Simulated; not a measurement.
# CsCdBr3, PBE0: a self-consistent calculation at fixed positions

Program: an electronic-structure code (development build), plane waves with its own PAW datasets. The cell is a known structure type with other elements put in, at an estimated volume. It was generated, and needn't be a real material.

## Input

Lengths are in Å, energies in eV and positions fractional. Keys for the starting density, mixing and convergence are left out.

```yaml
crystal:
  lattice:
    - [5.745901, 0.0, 0.0]
    - [0.0, 5.745901, 0.0]
    - [0.0, 0.0, 5.745901]
  atoms:
    - { symbol: Cs, position: [0.0, 0.0, 0.0] }
    - { symbol: Cd, position: [0.5, 0.5, 0.5] }
    - { symbol: Br, position: [0.0, 0.5, 0.5] }
    - { symbol: Br, position: [0.5, 0.0, 0.5] }
    - { symbol: Br, position: [0.5, 0.5, 0.0] }
kpoints:
  mp_grid: { grid: [2, 2, 2], shift: [0, 0, 0] }
magnetization:
  spin_polarized: false
scf:
  occupations: { method: gaussian, width: 0.0173 }
hamiltonian:
  pseudopotentials: { kind: paw }
  xc: pbe0
basis:
  ecutwfc: 420
```

## Result

The hybrid ran on the mesh above. Its free energy and density were then corrected to a 3×3×3 mesh, by adding the change that a PBE run showed between the two meshes.

- Free energy: -22293.6388 eV per cell, -4458.7278 eV per atom (its zero depends on the PAW datasets)
- Valence electrons: 50
- k-points at the start of the run: 4
- Spin: not polarised

Electrons near each atom are the smooth valence density's integral over a sphere (radii in Å: Cs 1.40, Cd 1.40, Br 1.40). The spheres may overlap, only waves up to 11 Å⁻¹ are summed, and the values aren't ionic charges.

| Atom | Electrons |
|---|---|
| Cs 1 | 6.67 |
| Cd 2 | 18.41 |
| Br 3 | 6.07 |
| Br 4 | 6.07 |
| Br 5 | 6.07 |

Long-wave Fourier components of the smooth valence density, as the integral over the cell of the density times exp(-iG·r), in electrons:

| h k l | d, Å | Re | Im |
|---|---|---|---|
| 0 0 1 | 5.746 | -16.7 | 0.00 |
| 0 1 0 | 5.746 | -16.7 | 0.00 |
| 1 0 0 | 5.746 | -16.7 | 0.00 |
| 0 1 1 | 4.063 | 15.9 | 0.00 |
| 0 1 -1 | 4.063 | 15.9 | 0.00 |
| 1 0 1 | 4.063 | 15.9 | 0.00 |
| 1 0 -1 | 4.063 | 15.9 | 0.00 |
| 1 1 0 | 4.063 | 15.9 | 0.00 |
| 1 -1 0 | 4.063 | 15.9 | 0.00 |
| 1 1 1 | 3.317 | -0.41 | 0.00 |
| 1 1 -1 | 3.317 | -0.41 | 0.00 |
| 1 -1 1 | 3.317 | -0.41 | 0.00 |
| 1 -1 -1 | 3.317 | -0.41 | 0.00 |
| 0 0 2 | 2.873 | 23.6 | 0.00 |

This state isn't known to be the ground state.
